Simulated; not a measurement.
# EuF2, PBE: a self-consistent calculation at fixed positions

Program: an electronic-structure code (development build), plane waves with its own PAW datasets. The cell is strained, with displaced atoms. It was generated, and needn't be a real material.

## Input

Lengths are in Å, energies in eV and positions fractional. Keys for the starting density, mixing and convergence are left out.

```yaml
crystal:
  lattice:
    - [0.003146, 2.967136, 2.964788]
    - [2.968675, 0.003111, 2.964823]
    - [2.968614, 2.967111, 0.003171]
  atoms:
    - { symbol: Eu, position: [0.994868, 0.935765, 0.012154] }
    - { symbol: F, position: [0.296627, 0.299143, 0.220676] }
    - { symbol: F, position: [0.712007, 0.842558, 0.64024] }
kpoints:
  mp_grid: { grid: [5, 5, 5], shift: [0.0, 0.0, 0.0] }
magnetization:
  spin_polarized: false
scf:
  occupations: { method: fermi_dirac }
  lower_state_search: "off"
hamiltonian:
  pseudopotentials: { kind: paw }
  xc: pbe
basis:
  ecutwfc: 420
```

## Result

- Free energy: -10381.3456 eV per cell, -3460.4485 eV per atom (its zero depends on the PAW datasets)
- Energy extrapolated to zero smearing: -10380.9178 eV per cell
- Valence electrons: 31
- k-points at the start of the run: 63
- Spin: not polarised

Electrons near each atom are the smooth valence density's integral over a sphere (radii in Å: Eu 1.40, F 0.96). The spheres may overlap, only waves up to 11 Å⁻¹ are summed, and the values aren't ionic charges.

| Atom | Electrons |
|---|---|
| Eu 1 | 14.85 |
| F 2 | 6.72 |
| F 3 | 6.72 |

Long-wave Fourier components of the smooth valence density, as its integral over the cell times exp(-iG·r), in electrons:

| h k l | d, Å | Re | Im |
|---|---|---|---|
| 1 1 1 | 3.428 | 14.5 | 3.66 |
| 0 1 0 | 3.423 | 11.4 | 3.56 |
| 1 0 0 | 3.423 | 7.72 | 0.44 |
| 0 0 1 | 3.423 | 8.12 | -2.07 |
| 0 1 1 | 2.967 | -1.76 | 3.21 |
| 1 0 1 | 2.966 | 0.91 | -4.21 |
| 1 1 0 | 2.963 | -0.90 | 9.03 |
| 1 1 2 | 2.099 | 12.5 | 4.50 |
| 1 2 1 | 2.098 | 11.9 | 0.72 |
| 2 1 1 | 2.097 | 12.7 | 2.07 |
| 1 -1 0 | 2.096 | 13.1 | 0.80 |
| 1 0 -1 | 2.095 | 13.9 | -3.08 |
| 0 1 -1 | 2.095 | 10.7 | -3.05 |
| 1 2 2 | 1.790 | 0.49 | 3.26 |

This state isn't known to be the ground state.
